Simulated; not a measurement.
# SbAgLi2, r2SCAN: a self-consistent calculation at fixed positions

Program: an electronic-structure code (development build), plane waves with its own PAW datasets. The cell is a crystal's, with a point defect. It was generated, and needn't be a real material.

## Input

Lengths are in Å, energies in eV and positions fractional. Keys for the starting density, mixing and convergence are left out.

```yaml
crystal:
  lattice:
    - [-0.02749, 3.451716, 3.287164]
    - [3.330605, -0.000541, 3.260214]
    - [3.330368, 3.424528, -0.000303]
  atoms:
    - { symbol: Sb, position: [0.745111, 0.706071, 0.694866] }
    - { symbol: Ag, position: [0.910943, 0.070476, 0.09264] }
    - { symbol: Li, position: [0.30391, 0.259399, 0.282278] }
    - { symbol: Li, position: [0.43258, 0.523114, 0.468714] }
kpoints:
  mp_grid: { grid: [5, 5, 5], shift: [0.5, 0.5, 0.5] }
magnetization:
  spin_polarized: false
scf:
  occupations: { method: gaussian, width: 0.0123 }
  lower_state_search: "off"
hamiltonian:
  pseudopotentials: { kind: paw }
  xc: r2scan
basis:
  ecutwfc: 500
```

## Result

- Free energy: -14514.1477 eV per cell, -3628.5369 eV per atom (its zero depends on the PAW datasets)
- Energy extrapolated to zero smearing: -14514.1477 eV per cell
- Valence electrons: 40
- k-points at the start of the run: 63
- Spin: not polarised

Electrons near each atom are the smooth valence density's integral over a sphere (radii in Å: Sb 1.40, Ag 1.40, Li 1.40). The spheres may overlap, only waves up to 11 Å⁻¹ are summed, and the values aren't ionic charges.

| Atom | Electrons |
|---|---|
| Sb 1 | 13.37 |
| Ag 2 | 18.28 |
| Li 3 | 2.74 |
| Li 4 | 2.72 |

Long-wave Fourier components of the smooth valence density, as the integral over the cell of the density times exp(-iG·r), in electrons:

| h k l | d, Å | Re | Im |
|---|---|---|---|
| 1 0 0 | 3.900 | 9.52 | 15.8 |
| 0 0 1 | 3.859 | 6.12 | -0.41 |
| 0 1 0 | 3.857 | 8.12 | 2.28 |
| 1 1 1 | 3.857 | 18.9 | -14.3 |
| 1 0 1 | 3.438 | 4.51 | -1.78 |
| 0 1 1 | 3.344 | -0.78 | -16.7 |
| 1 1 0 | 3.274 | 4.30 | -0.02 |
| 1 -1 0 | 2.407 | 15.4 | 7.50 |
| 1 1 2 | 2.388 | 11.3 | -3.21 |
| 2 1 1 | 2.380 | 17.6 | 5.35 |
| 0 1 -1 | 2.362 | 20.2 | 0.63 |
| 1 0 -1 | 2.349 | 13.9 | 7.24 |
| 1 2 1 | 2.330 | 13.1 | -2.92 |
| 2 0 1 | 2.069 | 10.3 | -1.39 |

This state isn't known to be the ground state.
